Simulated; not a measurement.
# N2Ag2O6, PBE: a self-consistent calculation at fixed positions

Program: an electronic-structure code (development build), plane waves with its own PAW datasets. The cell is strained, with displaced atoms. It was generated, and needn't be a real material.

## Input

Lengths are in Å, energies in eV and positions fractional. Keys for the starting density, mixing and convergence are left out.

```yaml
crystal:
  lattice:
    - [2.541215, 4.397628, -0.021975]
    - [-2.643485, 4.456674, 0.001389]
    - [-2.634419, 1.492507, 5.503034]
  atoms:
    - { symbol: "N", position: [0.218865, 0.56057, 0.677016] }
    - { symbol: "N", position: [0.713056, 0.568817, 0.158689] }
    - { symbol: Ag, position: [0.000972, 0.012195, 0.005313] }
    - { symbol: Ag, position: [0.487571, 0.022644, 0.494374] }
    - { symbol: O, position: [0.484713, 0.504075, 0.649968] }
    - { symbol: O, position: [0.010681, 0.831993, 0.658176] }
    - { symbol: O, position: [0.165452, 0.35025, 0.663742] }
    - { symbol: O, position: [0.53708, 0.491309, 0.167625] }
    - { symbol: O, position: [0.649828, 0.850569, 0.142111] }
    - { symbol: O, position: [0.995858, 0.330637, 0.178939] }
kpoints:
  mp_grid: { grid: [4, 5, 4], shift: [0.0, 0.0, 0.0] }
magnetization:
  spin_polarized: false
scf:
  occupations: { method: fermi_dirac }
  lower_state_search: "off"
hamiltonian:
  pseudopotentials: { kind: paw }
  xc: pbe
basis:
  ecutwfc: 420
```

## Result

- Free energy: -19340.4839 eV per cell, -1934.0484 eV per atom (its zero depends on the PAW datasets)
- Energy extrapolated to zero smearing: -19340.4839 eV per cell
- Valence electrons: 84
- k-points at the start of the run: 42
- Spin: not polarised

Electrons near each atom are the smooth valence density's integral over a sphere (radii in Å: N 1.02, Ag 1.40, O 0.95). The spheres may overlap, only waves up to 11 Å⁻¹ are summed, and the values aren't ionic charges.

| Atom | Electrons |
|---|---|
| N 1 | 6.71 |
| N 2 | 6.91 |
| Ag 3 | 17.84 |
| Ag 4 | 17.84 |
| O 5 | 5.95 |
| O 6 | 6.01 |
| O 7 | 5.92 |
| O 8 | 6.25 |
| O 9 | 5.89 |
| O 10 | 5.87 |

Long-wave Fourier components of the smooth valence density, as its integral over the cell times exp(-iG·r), in electrons:

| h k l | d, Å | Re | Im |
|---|---|---|---|
| 0 0 1 | 5.495 | -0.12 | -1.14 |
| 0 1 1 | 4.364 | -0.08 | -0.23 |
| 1 1 0 | 4.280 | 0.25 | -0.59 |
| 1 0 0 | 4.266 | -0.31 | -1.12 |
| 0 1 0 | 3.953 | 12.9 | -0.69 |
| 1 0 -1 | 3.918 | 11.0 | 4.66 |
| 1 1 1 | 3.892 | 10.1 | -5.60 |
| 0 1 2 | 3.053 | 35.8 | 10.1 |
| 1 1 -1 | 3.023 | 34.6 | -13.5 |
| 1 0 1 | 3.002 | 34.4 | 13.7 |
| 0 0 2 | 2.747 | 10.4 | -26.9 |
| 1 0 -2 | 2.658 | -2.10 | 0.67 |
| 0 1 -1 | 2.656 | 2.13 | 2.20 |
| 1 1 2 | 2.638 | -0.50 | -1.59 |

This state isn't known to be the ground state.
